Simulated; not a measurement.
# Al2F6, PBE: a self-consistent calculation at fixed positions

Program: an electronic-structure code (development build), plane waves with its own PAW datasets. The cell is strained, with displaced atoms. It was generated, and needn't be a real material.

## Input

Lengths are in Å, energies in eV and positions fractional. Keys for the starting density, mixing and convergence are left out.

```yaml
crystal:
  lattice:
    - [2.348771, 4.18735, 0.025391]
    - [-2.520833, 4.28669, -0.024274]
    - [0.099193, -2.824137, 4.059322]
  atoms:
    - { symbol: Al, position: [0.963374, 0.016362, 0.98457] }
    - { symbol: F, position: [0.18451, 0.309731, 0.228691] }
    - { symbol: F, position: [0.756111, 0.170019, 0.243842] }
    - { symbol: F, position: [0.313063, 0.756332, 0.250023] }
    - { symbol: F, position: [0.819606, 0.671444, 0.73355] }
    - { symbol: F, position: [0.234768, 0.842725, 0.755141] }
    - { symbol: F, position: [0.694792, 0.248733, 0.776525] }
    - { symbol: Al, position: [0.4826, 0.524041, 0.48496] }
kpoints:
  mp_grid: { grid: [5, 5, 5], shift: [0.0, 0.0, 0.0] }
magnetization:
  spin_polarized: false
scf:
  occupations: { method: fermi_dirac }
  lower_state_search: "off"
hamiltonian:
  pseudopotentials: { kind: paw }
  xc: pbe
basis:
  ecutwfc: 420
```

## Result

- Free energy: -5935.4568 eV per cell, -741.9321 eV per atom (its zero depends on the PAW datasets)
- Energy extrapolated to zero smearing: -5935.4568 eV per cell
- Valence electrons: 48
- k-points at the start of the run: 63
- Spin: not polarised

Electrons near each atom are the smooth valence density's integral over a sphere (radii in Å: Al 1.40, F 0.96). The spheres may overlap, only waves up to 11 Å⁻¹ are summed, and the values aren't ionic charges.

| Atom | Electrons |
|---|---|
| Al 1 | 6.42 |
| F 2 | 6.85 |
| F 3 | 6.89 |
| F 4 | 6.85 |
| F 5 | 6.86 |
| F 6 | 6.86 |
| F 7 | 6.88 |
| Al 8 | 4.93 |

Long-wave Fourier components of the smooth valence density, as the integral over the cell of the density times exp(-iG·r), in electrons:

| h k l | d, Å | Re | Im |
|---|---|---|---|
| 0 0 1 | 4.059 | 1.69 | -0.07 |
| 0 1 0 | 4.028 | 1.51 | -0.54 |
| 1 1 -1 | 3.998 | 0.17 | 0.48 |
| 1 0 0 | 3.947 | 1.43 | 0.17 |
| 0 1 -1 | 3.539 | 10.5 | -2.27 |
| 1 1 0 | 3.478 | 10.8 | -1.05 |
| 1 0 -1 | 3.399 | 10.7 | -0.97 |
| 1 2 -1 | 2.486 | -11.7 | -0.56 |
| 1 0 1 | 2.475 | -8.16 | 0.55 |
| 1 1 -2 | 2.471 | -7.40 | -2.84 |
| 0 1 1 | 2.463 | -7.02 | -2.26 |
| 1 -1 0 | 2.433 | -10.5 | -0.74 |
| 2 1 -1 | 2.400 | -11.2 | 0.78 |
| 0 1 -2 | 2.135 | -1.74 | -0.73 |

This state isn't known to be the ground state.
